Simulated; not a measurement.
# B3N6NaSr4, revPBE: a self-consistent calculation at fixed positions

Program: an electronic-structure code (development build), plane waves with its own PAW datasets. The cell is a slab in vacuum. It was generated, and needn't be a real material.

## Input

Lengths are in Å, energies in eV and positions fractional. Keys for the starting density, mixing and convergence are left out.

```yaml
crystal:
  lattice:
    - [6.500554, 0.0, 0.0]
    - [-2.208242, -6.084758, 0.0]
    - [0.0, 0.0, 21.61539833]
  atoms:
    - { symbol: B, position: [0.462002, 0.949889, 0.40715869] }
    - { symbol: B, position: [0.967842, 0.475623, 0.40099655] }
    - { symbol: B, position: [0.220857, 0.216495, 0.52206086] }
    - { symbol: "N", position: [0.860273, 0.55867, 0.60455253] }
    - { symbol: "N", position: [0.551149, 0.922905, 0.60676182] }
    - { symbol: "N", position: [0.550135, 0.869321, 0.45135874] }
    - { symbol: "N", position: [0.860558, 0.577605, 0.45040143] }
    - { symbol: "N", position: [0.038116, 0.043041, 0.52725922] }
    - { symbol: "N", position: [0.369605, 0.399527, 0.52768181] }
    - { symbol: Na, position: [0.723081, 0.747385, 0.52682584] }
    - { symbol: Sr, position: [0.435339, 0.464886, 0.40741311] }
    - { symbol: Sr, position: [0.707128, 0.233738, 0.53163538] }
    - { symbol: Sr, position: [0.929221, 0.964716, 0.39323819] }
    - { symbol: Sr, position: [0.1924, 0.732436, 0.53554439] }
kpoints:
  mp_grid: { grid: [3, 3, 1], shift: [0.5, 0.0, 0.0] }
magnetization:
  spin_polarized: false
scf:
  occupations: { method: fermi_dirac }
  lower_state_search: "off"
hamiltonian:
  pseudopotentials: { kind: paw }
  xc: revpbe
efield:
  axis: 3
  dipole_correction: true
  amplitude: -0.204
basis:
  ecutwfc: 420
```

## Result

- Free energy: -18461.5665 eV per cell, -1318.6833 eV per atom (its zero depends on the PAW datasets)
- Energy extrapolated to zero smearing: -18461.2819 eV per cell
- Valence electrons: 88
- k-points at the start of the run: 5
- Spin: not polarised

Electrons near each atom are the smooth valence density's integral over a sphere (radii in Å: B 1.15, N 1.02, Na 1.40, Sr 1.40). The spheres may overlap, only waves up to 11 Å⁻¹ are summed, and the values aren't ionic charges.

| Atom | Electrons |
|---|---|
| B 1 | 3.47 |
| B 2 | 2.73 |
| B 3 | 4.80 |
| N 4 | 4.33 |
| N 5 | 4.30 |
| N 6 | 5.09 |
| N 7 | 4.80 |
| N 8 | 5.03 |
| N 9 | 5.13 |
| Na 10 | 8.61 |
| Sr 11 | 8.04 |
| Sr 12 | 8.10 |
| Sr 13 | 8.00 |
| Sr 14 | 8.09 |

Long-wave Fourier components of the smooth valence density, as its integral over the cell times exp(-iG·r), in electrons:

| h k l | d, Å | Re | Im |
|---|---|---|---|
| 0 0 1 | 21.615 | -78.8 | -3.67 |
| 0 0 2 | 10.808 | 55.1 | 4.16 |
| 0 0 3 | 7.205 | -27.1 | -0.28 |
| 1 0 0 | 6.111 | -1.94 | 11.6 |
| 0 1 0 | 6.085 | -0.24 | 11.6 |
| 1 0 1 | 5.880 | 0.51 | -10.8 |
| 1 0 -1 | 5.880 | 3.36 | -9.28 |
| 0 1 1 | 5.857 | -0.43 | -10.3 |
| 0 1 -1 | 5.857 | 1.40 | -10.2 |
| 0 0 4 | 5.404 | 4.98 | -6.69 |
| 1 0 2 | 5.319 | 0.15 | 6.57 |
| 1 0 -2 | 5.319 | -3.71 | 5.69 |
| 1 -1 0 | 5.312 | 6.93 | 0.75 |
| 0 1 2 | 5.302 | 0.13 | 6.44 |

This state isn't known to be the ground state.
